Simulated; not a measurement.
# Cs2Gd2Hg2Se6, PBE: a self-consistent calculation at fixed positions

Program: an electronic-structure code (development build), plane waves with its own PAW datasets. The cell is disordered. It was generated, and needn't be a real material.

## Input

Lengths are in Å, energies in eV and positions fractional. Keys for the starting density, mixing and convergence are left out.

```yaml
crystal:
  lattice:
    - [8.101008, 0.677031, 1.568519]
    - [0.647384, 6.886786, -0.567093]
    - [-0.754061, -0.074147, 7.373484]
  atoms:
    - { symbol: Cs, position: [0.619212, 0.831102, 0.468089] }
    - { symbol: Cs, position: [0.158239, 0.627872, 0.619039] }
    - { symbol: Gd, position: [0.786744, 0.32063, 0.641817] }
    - { symbol: Gd, position: [0.540043, 0.04094, 0.995101] }
    - { symbol: Hg, position: [0.345246, 0.697852, 0.145219] }
    - { symbol: Hg, position: [0.940141, 0.033815, 0.929457] }
    - { symbol: Se, position: [0.187406, 0.078879, 0.44799] }
    - { symbol: Se, position: [0.694651, 0.442401, 0.10879] }
    - { symbol: Se, position: [0.186263, 0.271089, 0.927] }
    - { symbol: Se, position: [0.49988, 0.317942, 0.375788] }
    - { symbol: Se, position: [0.002109, 0.800341, 0.210148] }
    - { symbol: Se, position: [0.979531, 0.282708, 0.239299] }
kpoints:
  mp_grid: { grid: [3, 3, 3], shift: [0.5, 0.0, 0.5] }
magnetization:
  spin_polarized: false
scf:
  occupations: { method: fermi_dirac }
  lower_state_search: "off"
hamiltonian:
  pseudopotentials: { kind: paw }
  xc: pbe
basis:
  ecutwfc: 420
```

## Result

- Free energy: -90437.4358 eV per cell, -7536.4530 eV per atom (its zero depends on the PAW datasets)
- Energy extrapolated to zero smearing: -90436.4302 eV per cell
- Valence electrons: 190
- k-points at the start of the run: 14
- Spin: not polarised

Electrons near each atom are the smooth valence density's integral over a sphere (radii in Å: Cs 1.40, Gd 1.40, Hg 1.40, Se 1.40). The spheres may overlap, only waves up to 11 Å⁻¹ are summed, and the values aren't ionic charges.

| Atom | Electrons |
|---|---|
| Cs 1 | 6.69 |
| Cs 2 | 6.70 |
| Gd 3 | 15.75 |
| Gd 4 | 15.74 |
| Hg 5 | 18.52 |
| Hg 6 | 18.57 |
| Se 7 | 14.76 |
| Se 8 | 14.83 |
| Se 9 | 14.82 |
| Se 10 | 14.85 |
| Se 11 | 14.82 |
| Se 12 | 14.79 |

Long-wave Fourier components of the smooth valence density, as its integral over the cell times exp(-iG·r), in electrons:

| h k l | d, Å | Re | Im |
|---|---|---|---|
| 1 0 0 | 8.131 | 15.0 | -1.88 |
| 0 0 1 | 7.333 | 26.3 | -37.7 |
| 0 1 0 | 6.808 | 11.6 | -34.4 |
| 1 0 1 | 5.757 | -4.65 | 8.71 |
| 1 1 0 | 5.711 | 31.4 | -15.8 |
| 0 1 -1 | 5.307 | -2.76 | -5.51 |
| 1 0 -1 | 5.180 | 13.6 | -3.40 |
| 1 -1 0 | 4.837 | -0.64 | -2.17 |
| 0 1 1 | 4.723 | 24.2 | 14.4 |
| 1 1 -1 | 4.558 | 6.36 | 18.1 |
| 1 1 1 | 4.456 | -0.81 | -8.58 |
| 1 -1 1 | 4.338 | -13.0 | 19.2 |
| 2 0 0 | 4.065 | 13.8 | -8.23 |
| 1 -1 -1 | 3.792 | 13.2 | 22.7 |

This state isn't known to be the ground state.
